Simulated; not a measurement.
# Ni2BaP2, r2SCAN0: a self-consistent calculation at fixed positions

Program: an electronic-structure code (development build), plane waves with its own PAW datasets. The cell is a known structure type with other elements put in, at an estimated volume. It was generated, and needn't be a real material.

## Input

Lengths are in Å, energies in eV and positions fractional. Keys for the starting density, mixing and convergence are left out.

```yaml
crystal:
  lattice:
    - [0.0, 3.80407401, 0.0]
    - [3.80407401, 0.0, 0.0]
    - [1.902037, 1.902037, -6.16279713]
  atoms:
    - { symbol: Ni, position: [0.75, 0.25, 0.5], spin: 2.0 }
    - { symbol: Ni, position: [0.25, 0.75, 0.5], spin: 2.0 }
    - { symbol: Ba, position: [0.0, 0.0, 0.0], spin: 0.0 }
    - { symbol: P, position: [0.3456, 0.3456, 0.3088], spin: 0.0 }
    - { symbol: P, position: [0.6544, 0.6544, 0.6912], spin: 0.0 }
kpoints:
  mp_grid: { grid: [5, 5, 3], shift: [0, 0, 0] }
magnetization:
  spin_polarized: true
scf:
  occupations: { method: fermi_dirac }
hamiltonian:
  pseudopotentials: { kind: paw }
  xc: r2scan0
basis:
  ecutwfc: 500
```

## Result

- Free energy: -19171.2028 eV per cell, -3834.2406 eV per atom (its zero depends on the PAW datasets)
- Energy extrapolated to zero smearing: -19171.1934 eV per cell
- Valence electrons: 56
- k-points at the start of the run: 24
- Spin: collinear
- Total spin moment of the cell: about 2.1 μB

Electrons near each atom are the smooth valence density's integral over a sphere (radii in Å: Ni 1.38, Ba 1.40, P 1.39). The spheres may overlap, only waves up to 11 Å⁻¹ are summed, and the values aren't ionic charges. The spin moments are the program's own, from other spheres that don't overlap.

| Atom | Electrons | Spin moment, μB |
|---|---|---|
| Ni 1 | 18.17 | 0.86 |
| Ni 2 | 18.17 | 0.86 |
| Ba 3 | 7.37 | 0.04 |
| P 4 | 4.90 | 0.12 |
| P 5 | 4.90 | 0.12 |

Long-wave Fourier components of the smooth valence density, as its integral over the cell times exp(-iG·r), in electrons:

| h k l | d, Å | Re | Im |
|---|---|---|---|
| 0 0 1 | 6.163 | -28.9 | 0.00 |
| 0 1 0 | 3.635 | 1.70 | 0.00 |
| 0 1 1 | 3.635 | 1.71 | 0.00 |
| 1 0 0 | 3.635 | 1.70 | 0.00 |
| 1 0 1 | 3.635 | 1.71 | 0.00 |
| 0 0 2 | 3.081 | 28.2 | 0.00 |
| 0 1 2 | 2.791 | 5.75 | 0.00 |
| 1 0 2 | 2.791 | 5.75 | 0.00 |
| 0 1 -1 | 2.791 | 5.74 | 0.00 |
| 1 0 -1 | 2.791 | 5.74 | 0.00 |
| 1 1 1 | 2.690 | -20.3 | 0.00 |
| 1 -1 0 | 2.690 | -20.3 | 0.00 |
| 1 1 0 | 2.465 | 26.0 | 0.00 |
| 1 1 2 | 2.465 | 26.0 | 0.00 |

This state isn't known to be the ground state.
